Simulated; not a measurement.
# Rb2Na2S2, a composed functional: a self-consistent calculation at fixed positions

Program: an electronic-structure code (development build), plane waves with its own PAW datasets. The cell is strained, with displaced atoms. It was generated, and needn't be a real material.

## Input

Lengths are in Å, energies in eV and positions fractional. Keys for the starting density, mixing and convergence are left out.

```yaml
crystal:
  lattice:
    - [4.752661, -0.005621, 0.009592]
    - [-0.005621, 4.735968, -0.003257]
    - [0.01544, -0.005243, 7.632328]
  atoms:
    - { symbol: Rb, position: [0.014316, 0.517478, 0.648839] }
    - { symbol: Rb, position: [0.533535, 0.026241, 0.348472] }
    - { symbol: Na, position: [0.014437, 0.009089, 0.997611] }
    - { symbol: Na, position: [0.528769, 0.502044, 0.00057] }
    - { symbol: S, position: [0.010284, 0.544586, 0.19355] }
    - { symbol: S, position: [0.489408, 0.941988, 0.809115] }
kpoints:
  mp_grid: { grid: [2, 2, 1], shift: [0, 0, 0] }
magnetization:
  spin_polarized: false
scf:
  occupations: { method: fermi_dirac, width: 0.1272 }
hamiltonian:
  pseudopotentials: { kind: paw }
  xc:
    exchange: pbe
    correlation: pbe
    exx: { coeff: 0.437, omega: 0.294 }
basis:
  ecutwfc: 420
```

## Result

The hybrid ran on the mesh above. Its free energy and density were then corrected to a 4×4×3 mesh, by adding the change that a PBE run showed between the two meshes.

- Free energy: -11329.2741 eV per cell, -1888.2123 eV per atom (its zero depends on the PAW datasets)
- Valence electrons: 48
- k-points at the start of the run: 4
- Spin: not polarised

Electrons near each atom are the smooth valence density's integral over a sphere (radii in Å: Rb 1.40, Na 1.40, S 1.32). The spheres may overlap, only waves up to 11 Å⁻¹ are summed, and the values aren't ionic charges.

| Atom | Electrons |
|---|---|
| Rb 1 | 7.47 |
| Rb 2 | 7.46 |
| Na 3 | 8.36 |
| Na 4 | 8.38 |
| S 5 | 5.30 |
| S 6 | 5.31 |

Long-wave Fourier components of the smooth valence density, as the integral over the cell of the density times exp(-iG·r), in electrons:

| h k l | d, Å | Re | Im |
|---|---|---|---|
| 0 0 1 | 7.632 | 11.8 | -0.01 |
| 1 0 0 | 4.753 | 0.20 | 0.82 |
| 0 1 0 | 4.736 | -0.19 | 2.31 |
| 1 0 1 | 4.042 | 1.28 | 1.51 |
| 1 0 -1 | 4.027 | -1.50 | -1.36 |
| 0 1 -1 | 4.027 | 1.66 | 2.37 |
| 0 1 1 | 4.022 | -1.42 | -0.80 |
| 0 0 2 | 3.816 | 5.30 | 0.21 |
| 1 -1 0 | 3.359 | -2.02 | -1.01 |
| 1 1 0 | 3.351 | -1.40 | 0.05 |
| 1 -1 1 | 3.079 | 15.5 | -1.14 |
| 1 1 1 | 3.070 | 18.9 | -3.77 |
| 1 -1 -1 | 3.070 | 17.7 | -1.51 |
| 1 1 -1 | 3.066 | 13.7 | -3.85 |

This state isn't known to be the ground state.
